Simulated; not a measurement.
# Mg2Na2As, RPBE: a self-consistent calculation at fixed positions

Program: an electronic-structure code (development build), plane waves with its own PAW datasets. The cell is a crystal's, with a point defect. It was generated, and needn't be a real material.

## Input

Lengths are in Å, energies in eV and positions fractional. Keys for the starting density, mixing and convergence are left out.

```yaml
crystal:
  lattice:
    - [4.599132, 0.006026, -0.114842]
    - [0.006026, 4.393166, -0.050727]
    - [-0.185378, -0.081884, 6.867938]
  atoms:
    - { symbol: Mg, position: [0.022244, 0.961978, 0.998783] }
    - { symbol: Mg, position: [0.446213, 0.451868, 0.018463] }
    - { symbol: Na, position: [0.487898, 0.911711, 0.64012] }
    - { symbol: Na, position: [0.974616, 0.509716, 0.381637] }
    - { symbol: As, position: [0.559539, 0.985374, 0.251381] }
kpoints:
  mp_grid: { grid: [4, 4, 3], shift: [0.5, 0.5, 0.5] }
magnetization:
  spin_polarized: false
scf:
  occupations: { method: fermi_dirac }
  lower_state_search: "off"
hamiltonian:
  pseudopotentials: { kind: paw }
  xc: rpbe
basis:
  ecutwfc: 420
```

## Result

- Free energy: -11694.1374 eV per cell, -2338.8275 eV per atom (its zero depends on the PAW datasets)
- Energy extrapolated to zero smearing: -11694.1028 eV per cell
- Valence electrons: 53
- k-points at the start of the run: 24
- Spin: not polarised

Electrons near each atom are the smooth valence density's integral over a sphere (radii in Å: Mg 1.40, Na 1.40, As 1.40). The spheres may overlap, only waves up to 11 Å⁻¹ are summed, and the values aren't ionic charges.

| Atom | Electrons |
|---|---|
| Mg 1 | 8.80 |
| Mg 2 | 8.86 |
| Na 3 | 8.29 |
| Na 4 | 8.23 |
| As 5 | 14.03 |

Long-wave Fourier components of the smooth valence density, as its integral over the cell times exp(-iG·r), in electrons:

| h k l | d, Å | Re | Im |
|---|---|---|---|
| 0 0 1 | 6.860 | 6.74 | -14.0 |
| 1 0 0 | 4.594 | -11.3 | 1.30 |
| 0 1 0 | 4.392 | 11.3 | 5.03 |
| 1 0 -1 | 3.912 | -5.35 | -5.74 |
| 0 1 -1 | 3.739 | 3.22 | -2.19 |
| 1 0 1 | 3.729 | 5.06 | -2.86 |
| 0 1 1 | 3.660 | -0.44 | -4.12 |
| 0 0 2 | 3.430 | 2.92 | -1.22 |
| 1 1 0 | 3.178 | -9.37 | 3.26 |
| 1 -1 0 | 3.172 | -8.11 | 3.94 |
| 1 1 -1 | 2.943 | 14.9 | -1.46 |
| 1 -1 -1 | 2.900 | 20.6 | -11.0 |
| 1 -1 1 | 2.859 | 22.7 | 4.52 |
| 1 1 1 | 2.827 | 26.1 | 16.6 |

This state isn't known to be the ground state.
